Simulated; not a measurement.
# Er2Ag4, PBE: a self-consistent calculation at fixed positions

Program: an electronic-structure code (development build), plane waves with its own PAW datasets. The cell matches entry 1509791 of the Crystallography Open Database, at 1.035 times its volume per atom.

## Input

Lengths are in Å, energies in eV and positions fractional. Keys for the starting density, mixing and convergence are left out.

```yaml
crystal:
  lattice:
    - [0.0, 0.0, 9.26345473]
    - [3.70983207, 0.0, 0.0]
    - [0.0, 3.70983207, 0.0]
  atoms:
    - { symbol: Er, position: [0.0, 0.0, 0.0], spin: 3.0 }
    - { symbol: Er, position: [0.5, 0.5, 0.5], spin: -3.0 }
    - { symbol: Ag, position: [0.333, 0.0, 0.0] }
    - { symbol: Ag, position: [0.833, 0.5, 0.5] }
    - { symbol: Ag, position: [0.167, 0.5, 0.5] }
    - { symbol: Ag, position: [0.667, 0.0, 0.0] }
kpoints:
  mp_grid: { grid: [2, 5, 5], shift: [0.0, 0.5, 0.5] }
magnetization:
  spin_polarized: true
scf:
  occupations: { method: fermi_dirac }
hamiltonian:
  pseudopotentials: { kind: paw }
  xc: pbe
basis:
  ecutwfc: 420
```

## Result

- Free energy: -54538.5588 eV per cell, -9089.7598 eV per atom (its zero depends on the PAW datasets)
- Energy extrapolated to zero smearing: -54538.3990 eV per cell
- Valence electrons: 120
- k-points at the start of the run: 26 (the crystal's symmetry wasn't imposed)
- Spin: collinear
- Total spin moment of the cell: about 0.0 μB

Electrons near each atom are the smooth valence density's integral over a sphere (radii in Å: Er 1.40, Ag 1.40). The spheres may overlap, only waves up to 11 Å⁻¹ are summed, and the values aren't ionic charges. The spin moments are the program's own, from other spheres that don't overlap.

| Atom | Electrons | Spin moment, μB |
|---|---|---|
| Er 1 | 19.95 | 2.53 |
| Er 2 | 19.95 | -2.53 |
| Ag 3 | 18.10 | 0.00 |
| Ag 4 | 18.10 | 0.00 |
| Ag 5 | 18.10 | 0.00 |
| Ag 6 | 18.10 | 0.00 |

Long-wave Fourier components of the smooth valence density, as its integral over the cell times exp(-iG·r), in electrons:

| h k l | d, Å | Re | Im |
|---|---|---|---|
| 2 0 0 | 4.632 | 4.00 | 0.00 |
| 1 0 1 | 3.444 | 3.78 | 0.00 |
| 1 0 -1 | 3.444 | 3.78 | 0.00 |
| 1 1 0 | 3.444 | 3.78 | 0.00 |
| 1 -1 0 | 3.444 | 3.78 | 0.00 |
| 0 1 1 | 2.623 | 71.5 | 0.00 |
| 0 1 -1 | 2.623 | 71.5 | 0.00 |
| 3 0 1 | 2.373 | 65.2 | 0.00 |
| 3 0 -1 | 2.373 | 65.2 | 0.00 |
| 3 1 0 | 2.373 | 65.2 | 0.00 |
| 3 -1 0 | 2.373 | 65.2 | 0.00 |
| 4 0 0 | 2.316 | 4.09 | 0.00 |
| 2 1 1 | 2.283 | 3.87 | 0.00 |
| 2 1 -1 | 2.283 | 3.87 | 0.00 |

This state isn't known to be the ground state. An open f shell has many self-consistent states, and a run often ends in a higher one.
